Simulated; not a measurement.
# Mg3Au3Gd3, PBE: a self-consistent calculation at fixed positions

Program: an electronic-structure code (development build), plane waves with its own PAW datasets. The cell is strained, with displaced atoms. It was generated, and needn't be a real material.

## Input

Lengths are in Å, energies in eV and positions fractional. Keys for the starting density, mixing and convergence are left out.

```yaml
crystal:
  lattice:
    - [3.701467, 6.330261, 0.021469]
    - [-3.670001, 6.312094, 0.018905]
    - [0.001399, 0.01272, 4.035805]
  atoms:
    - { symbol: Mg, position: [0.750034, 0.241891, 0.49525] }
    - { symbol: Mg, position: [0.256321, 0.993723, 0.498221] }
    - { symbol: Mg, position: [0.010718, 0.751577, 0.493829] }
    - { symbol: Au, position: [0.991928, 0.007565, 0.992532] }
    - { symbol: Au, position: [0.328297, 0.337605, 0.491696] }
    - { symbol: Au, position: [0.658124, 0.668387, 0.500176] }
    - { symbol: Gd, position: [0.424344, 0.577399, 0.0043] }
    - { symbol: Gd, position: [0.57878, 0.999617, 0.994703] }
    - { symbol: Gd, position: [0.007138, 0.411833, 0.002091] }
kpoints:
  mp_grid: { grid: [3, 3, 5], shift: [0.5, 0.0, 0.5] }
magnetization:
  spin_polarized: false
scf:
  occupations: { method: fermi_dirac }
  lower_state_search: "off"
hamiltonian:
  pseudopotentials: { kind: paw }
  xc: pbe
basis:
  ecutwfc: 420
```

## Result

- Free energy: -73200.6837 eV per cell, -8133.4093 eV per atom (its zero depends on the PAW datasets)
- Energy extrapolated to zero smearing: -73199.4279 eV per cell
- Valence electrons: 141
- k-points at the start of the run: 23
- Spin: not polarised

Electrons near each atom are the smooth valence density's integral over a sphere (radii in Å: Mg 1.40, Au 1.40, Gd 1.40). The spheres may overlap, only waves up to 11 Å⁻¹ are summed, and the values aren't ionic charges.

| Atom | Electrons |
|---|---|
| Mg 1 | 9.18 |
| Mg 2 | 9.17 |
| Mg 3 | 9.15 |
| Au 4 | 18.03 |
| Au 5 | 18.05 |
| Au 6 | 18.02 |
| Gd 7 | 15.95 |
| Gd 8 | 15.94 |
| Gd 9 | 15.93 |

Long-wave Fourier components of the smooth valence density, as its integral over the cell times exp(-iG·r), in electrons:

| h k l | d, Å | Re | Im |
|---|---|---|---|
| 1 0 0 | 6.382 | -3.68 | -0.91 |
| 0 1 0 | 6.354 | -2.11 | -0.99 |
| 1 1 0 | 6.321 | -1.45 | -0.30 |
| 0 0 1 | 4.036 | 0.47 | -0.79 |
| 1 -1 0 | 3.686 | 18.2 | 10.8 |
| 2 1 0 | 3.666 | 18.6 | -2.89 |
| 1 2 0 | 3.651 | 18.6 | 7.01 |
| 1 0 1 | 3.417 | 9.20 | 1.82 |
| 1 1 1 | 3.411 | 9.23 | -0.11 |
| 0 1 1 | 3.411 | 9.18 | -0.19 |
| 1 0 -1 | 3.405 | 10.9 | 0.97 |
| 0 1 -1 | 3.403 | 10.0 | -3.51 |
| 1 1 -1 | 3.392 | 8.07 | -0.47 |
| 2 0 0 | 3.191 | 16.7 | -1.39 |

This state isn't known to be the ground state.
